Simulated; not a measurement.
# Li3GdBi2, PBE: a self-consistent calculation at fixed positions

Program: an electronic-structure code (development build), plane waves with its own PAW datasets. The cell is disordered. It was generated, and needn't be a real material.

## Input

Lengths are in Å, energies in eV and positions fractional. Keys for the starting density, mixing and convergence are left out.

```yaml
crystal:
  lattice:
    - [4.596017, 0.050827, -0.385996]
    - [-0.721491, 6.267953, -0.169431]
    - [-0.307697, -0.361597, 5.177568]
  atoms:
    - { symbol: Li, position: [0.113302, 0.618224, 0.219049] }
    - { symbol: Li, position: [0.651821, 0.76228, 0.465199] }
    - { symbol: Li, position: [0.266568, 0.03668, 0.290738] }
    - { symbol: Gd, position: [0.382974, 0.311904, 0.840987] }
    - { symbol: Bi, position: [0.805785, 0.287278, 0.400717] }
    - { symbol: Bi, position: [0.203297, 0.797648, 0.766929] }
kpoints:
  mp_grid: { grid: [4, 3, 4], shift: [0.0, 0.0, 0.0] }
magnetization:
  spin_polarized: false
scf:
  occupations: { method: fermi_dirac, width: 0.0425 }
  lower_state_search: "off"
hamiltonian:
  pseudopotentials: { kind: paw }
  xc: pbe
basis:
  ecutwfc: 420
```

## Result

- Free energy: -34734.4832 eV per cell, -5789.0805 eV per atom (its zero depends on the PAW datasets)
- Energy extrapolated to zero smearing: -34734.4396 eV per cell
- Valence electrons: 57
- k-points at the start of the run: 26
- Spin: not polarised

Electrons near each atom are the smooth valence density's integral over a sphere (radii in Å: Li 1.40, Gd 1.40, Bi 1.40). The spheres may overlap, only waves up to 11 Å⁻¹ are summed, and the values aren't ionic charges.

| Atom | Electrons |
|---|---|
| Li 1 | 2.74 |
| Li 2 | 2.64 |
| Li 3 | 2.75 |
| Gd 4 | 15.81 |
| Bi 5 | 13.00 |
| Bi 6 | 12.99 |

Long-wave Fourier components of the smooth valence density, as its integral over the cell times exp(-iG·r), in electrons:

| h k l | d, Å | Re | Im |
|---|---|---|---|
| 0 1 0 | 6.245 | -4.22 | -10.8 |
| 0 0 1 | 5.117 | -3.00 | 11.9 |
| 1 0 0 | 4.535 | -2.99 | -11.3 |
| 0 1 -1 | 4.179 | 3.14 | 1.33 |
| 1 -1 0 | 3.888 | -7.19 | -10.7 |
| 0 1 1 | 3.769 | -5.29 | 0.75 |
| 1 0 -1 | 3.686 | -24.2 | -6.28 |
| 1 1 0 | 3.484 | 10.3 | 5.05 |
| 1 -1 -1 | 3.200 | 2.02 | -12.3 |
| 1 0 1 | 3.162 | 11.0 | -19.5 |
| 1 1 -1 | 3.150 | 6.35 | 8.84 |
| 0 2 0 | 3.122 | -21.9 | 13.6 |
| 1 -1 1 | 3.002 | 16.1 | 3.03 |
| 0 2 -1 | 2.799 | 12.6 | 10.6 |

This state isn't known to be the ground state.
